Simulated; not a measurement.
# Bi2Zn2S8Li4, PBE: a self-consistent calculation at fixed positions

Program: an electronic-structure code (development build), plane waves with its own PAW datasets. The cell is a known structure type with other elements put in, at an estimated volume, with no exact symmetry. It was generated, and needn't be a real material.

## Input

Lengths are in Å, energies in eV and positions fractional. Keys for the starting density, mixing and convergence are left out.

```yaml
crystal:
  lattice:
    - [6.51329411, -0.02568008, -0.02458645]
    - [-0.02696899, 6.79553057, -0.01208692]
    - [-0.13126663, -0.01410892, 8.22990929]
  atoms:
    - { symbol: Bi, position: [0.799383, 0.344575, 0.029872] }
    - { symbol: Bi, position: [0.332186, 0.671652, 0.547408] }
    - { symbol: Zn, position: [0.341297, 0.180749, 0.761518] }
    - { symbol: Zn, position: [0.817723, 0.840459, 0.254063] }
    - { symbol: S, position: [0.151726, 0.32853, 0.029912] }
    - { symbol: S, position: [0.687443, 0.673435, 0.504006] }
    - { symbol: S, position: [0.67846, 0.157942, 0.772491] }
    - { symbol: S, position: [0.179379, 0.812554, 0.286679] }
    - { symbol: S, position: [0.699399, 0.658124, 0.025199] }
    - { symbol: S, position: [0.212081, 0.357622, 0.525578] }
    - { symbol: S, position: [0.699601, 0.161945, 0.254006] }
    - { symbol: S, position: [0.189682, 0.825419, 0.745889] }
    - { symbol: Li, position: [0.311375, 0.167171, 0.277473] }
    - { symbol: Li, position: [0.784914, 0.818168, 0.783947] }
    - { symbol: Li, position: [0.298494, 0.677805, 0.002521] }
    - { symbol: Li, position: [0.818349, 0.32965, 0.50965] }
kpoints:
  mp_grid: { grid: [3, 3, 3], shift: [0.5, 0.0, 0.5] }
magnetization:
  spin_polarized: false
scf:
  occupations: { method: fermi_dirac }
hamiltonian:
  pseudopotentials: { kind: paw }
  xc: pbe
basis:
  ecutwfc: 420
```

## Result

- Free energy: -39472.9035 eV per cell, -2467.0565 eV per atom (its zero depends on the PAW datasets)
- Energy extrapolated to zero smearing: -39472.7905 eV per cell
- Valence electrons: 114
- k-points at the start of the run: 14
- Spin: not polarised

Electrons near each atom are the smooth valence density's integral over a sphere (radii in Å: Bi 1.40, Zn 1.40, S 1.32, Li 1.40). The spheres may overlap, only waves up to 11 Å⁻¹ are summed, and the values aren't ionic charges.

| Atom | Electrons |
|---|---|
| Bi 1 | 13.26 |
| Bi 2 | 13.32 |
| Zn 3 | 11.20 |
| Zn 4 | 11.29 |
| S 5 | 5.43 |
| S 6 | 5.42 |
| S 7 | 5.40 |
| S 8 | 5.33 |
| S 9 | 5.58 |
| S 10 | 5.50 |
| S 11 | 5.49 |
| S 12 | 5.58 |
| Li 13 | 2.66 |
| Li 14 | 2.78 |
| Li 15 | 2.62 |
| Li 16 | 2.63 |

Long-wave Fourier components of the smooth valence density, as its integral over the cell times exp(-iG·r), in electrons:

| h k l | d, Å | Re | Im |
|---|---|---|---|
| 0 0 1 | 8.229 | 0.15 | 0.66 |
| 0 1 0 | 6.795 | -3.70 | 1.06 |
| 1 0 0 | 6.512 | -3.00 | 2.40 |
| 0 1 -1 | 5.249 | -10.4 | -16.3 |
| 0 1 1 | 5.231 | 8.94 | -18.6 |
| 1 0 -1 | 5.156 | -11.3 | 30.0 |
| 1 0 1 | 5.058 | 27.4 | 6.54 |
| 1 -1 0 | 4.721 | -2.74 | 0.21 |
| 1 1 0 | 4.683 | 1.86 | 2.00 |
| 1 -1 -1 | 4.116 | -9.09 | -4.93 |
| 0 0 2 | 4.115 | -1.06 | -7.58 |
| 1 1 -1 | 4.100 | -7.65 | -5.13 |
| 1 -1 1 | 4.074 | 0.78 | -13.1 |
| 1 1 1 | 4.041 | -0.99 | -9.12 |

This state isn't known to be the ground state.
